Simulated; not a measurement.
# CaLa2Sb2, a composed functional: a self-consistent calculation at fixed positions

Program: an electronic-structure code (development build), plane waves with its own PAW datasets. The cell is a known structure type with other elements put in, at an estimated volume, with no exact symmetry. It was generated, and needn't be a real material.

## Input

Lengths are in Å, energies in eV and positions fractional. Keys for the starting density, mixing and convergence are left out.

```yaml
crystal:
  lattice:
    - [4.96870287, 0.0583816, 0.02263254]
    - [-2.43379198, 4.30243673, 0.03965963]
    - [0.03681375, 0.09574526, 8.12991521]
  atoms:
    - { symbol: Ca, position: [0.028367, 0.049529, 0.994242] }
    - { symbol: La, position: [0.351395, 0.642115, 0.611378] }
    - { symbol: La, position: [0.698788, 0.30199, 0.377751] }
    - { symbol: Sb, position: [0.35124, 0.728999, 0.187949] }
    - { symbol: Sb, position: [0.664008, 0.300202, 0.73868] }
kpoints:
  mp_grid: { grid: [4, 4, 3], shift: [0.5, 0.5, 0.5] }
magnetization:
  spin_polarized: false
scf:
  occupations: { method: fermi_dirac }
  lower_state_search: "off"
hamiltonian:
  pseudopotentials: { kind: paw }
  xc: { exchange: { rpbe: 0.4, rpw86: 0.6 }, correlation: pbe }
basis:
  ecutwfc: 420
```

## Result

- Free energy: -27445.4511 eV per cell, -5489.0902 eV per atom (its zero depends on the PAW datasets)
- Energy extrapolated to zero smearing: -27445.3751 eV per cell
- Valence electrons: 62
- k-points at the start of the run: 24
- Spin: not polarised

Electrons near each atom are the smooth valence density's integral over a sphere (radii in Å: Ca 1.40, La 1.40, Sb 1.40). The spheres may overlap, only waves up to 11 Å⁻¹ are summed, and the values aren't ionic charges.

| Atom | Electrons |
|---|---|
| Ca 1 | 8.35 |
| La 2 | 8.33 |
| La 3 | 8.33 |
| Sb 4 | 13.25 |
| Sb 5 | 13.37 |

Long-wave Fourier components of the smooth valence density, as its integral over the cell times exp(-iG·r), in electrons:

| h k l | d, Å | Re | Im |
|---|---|---|---|
| 0 0 1 | 8.128 | -0.68 | 0.82 |
| 1 0 0 | 4.353 | -11.6 | 0.28 |
| 0 1 0 | 4.330 | -4.30 | -2.84 |
| 1 -1 0 | 4.266 | -15.3 | 2.53 |
| 0 0 2 | 4.064 | -10.7 | -8.84 |
| 1 0 1 | 3.869 | -2.09 | -5.85 |
| 0 1 1 | 3.859 | 23.6 | 0.35 |
| 1 0 -1 | 3.807 | 18.7 | -5.13 |
| 0 1 -1 | 3.785 | -3.59 | 5.99 |
| 1 -1 -1 | 3.784 | -0.66 | 0.05 |
| 1 -1 1 | 3.771 | 17.3 | 5.08 |
| 1 0 2 | 3.000 | 2.54 | 2.00 |
| 0 1 2 | 2.998 | 20.3 | 3.59 |
| 1 -1 -2 | 2.949 | 6.07 | -0.04 |

This state isn't known to be the ground state.
